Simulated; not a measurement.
# As4Cs2Ag, PBE: a self-consistent calculation at fixed positions

Program: an electronic-structure code (development build), plane waves with its own PAW datasets. The cell is a known structure type with other elements put in, at an estimated volume. It was generated, and needn't be a real material.

## Input

Lengths are in Å, energies in eV and positions fractional. Keys for the starting density, mixing and convergence are left out.

```yaml
crystal:
  lattice:
    - [0.0, 4.962255, 0.0]
    - [4.962255, 0.0, 0.0]
    - [2.481128, 2.481128, -7.686567]
  atoms:
    - { symbol: As, position: [0.15, 0.15, 0.7] }
    - { symbol: As, position: [0.85, 0.85, 0.3] }
    - { symbol: Cs, position: [0.36, 0.36, 0.28] }
    - { symbol: Cs, position: [0.64, 0.64, 0.72] }
    - { symbol: As, position: [0.5, 0.0, 0.0] }
    - { symbol: As, position: [0.0, 0.5, 0.0] }
    - { symbol: Ag, position: [0.0, 0.0, 0.0] }
kpoints:
  mp_grid: { grid: [4, 4, 3], shift: [0.0, 0.0, 0.5] }
magnetization:
  spin_polarized: false
scf:
  occupations: { method: fermi_dirac, width: 0.0223 }
  lower_state_search: "off"
hamiltonian:
  pseudopotentials: { kind: paw }
  xc: pbe
basis:
  ecutwfc: 420
```

## Result

- Free energy: -38352.3819 eV per cell, -5478.9117 eV per atom (its zero depends on the PAW datasets)
- Energy extrapolated to zero smearing: -38352.3759 eV per cell
- Valence electrons: 97
- k-points at the start of the run: 17
- Spin: not polarised

Electrons near each atom are the smooth valence density's integral over a sphere (radii in Å: As 1.40, Cs 1.40, Ag 1.40). The spheres may overlap, only waves up to 11 Å⁻¹ are summed, and the values aren't ionic charges.

| Atom | Electrons |
|---|---|
| As 1 | 13.96 |
| As 2 | 13.96 |
| Cs 3 | 6.77 |
| Cs 4 | 6.77 |
| As 5 | 13.93 |
| As 6 | 13.93 |
| Ag 7 | 18.74 |

Long-wave Fourier components of the smooth valence density, as its integral over the cell times exp(-iG·r), in electrons:

| h k l | d, Å | Re | Im |
|---|---|---|---|
| 0 0 1 | 7.687 | 34.2 | 0.00 |
| 0 1 0 | 4.722 | 23.4 | 0.00 |
| 1 0 0 | 4.722 | 23.4 | 0.00 |
| 1 0 1 | 4.722 | 23.4 | 0.00 |
| 0 1 1 | 4.722 | 23.4 | 0.00 |
| 0 0 2 | 3.843 | 10.5 | 0.00 |
| 0 1 -1 | 3.565 | -0.15 | 0.00 |
| 1 0 -1 | 3.565 | -0.15 | 0.00 |
| 1 0 2 | 3.565 | -0.15 | 0.00 |
| 0 1 2 | 3.565 | -0.15 | 0.00 |
| 1 -1 0 | 3.509 | 21.8 | 0.00 |
| 1 1 1 | 3.509 | 21.8 | 0.00 |
| 1 1 0 | 3.192 | -15.4 | 0.00 |
| 1 -1 1 | 3.192 | -15.4 | 0.00 |

This state isn't known to be the ground state.
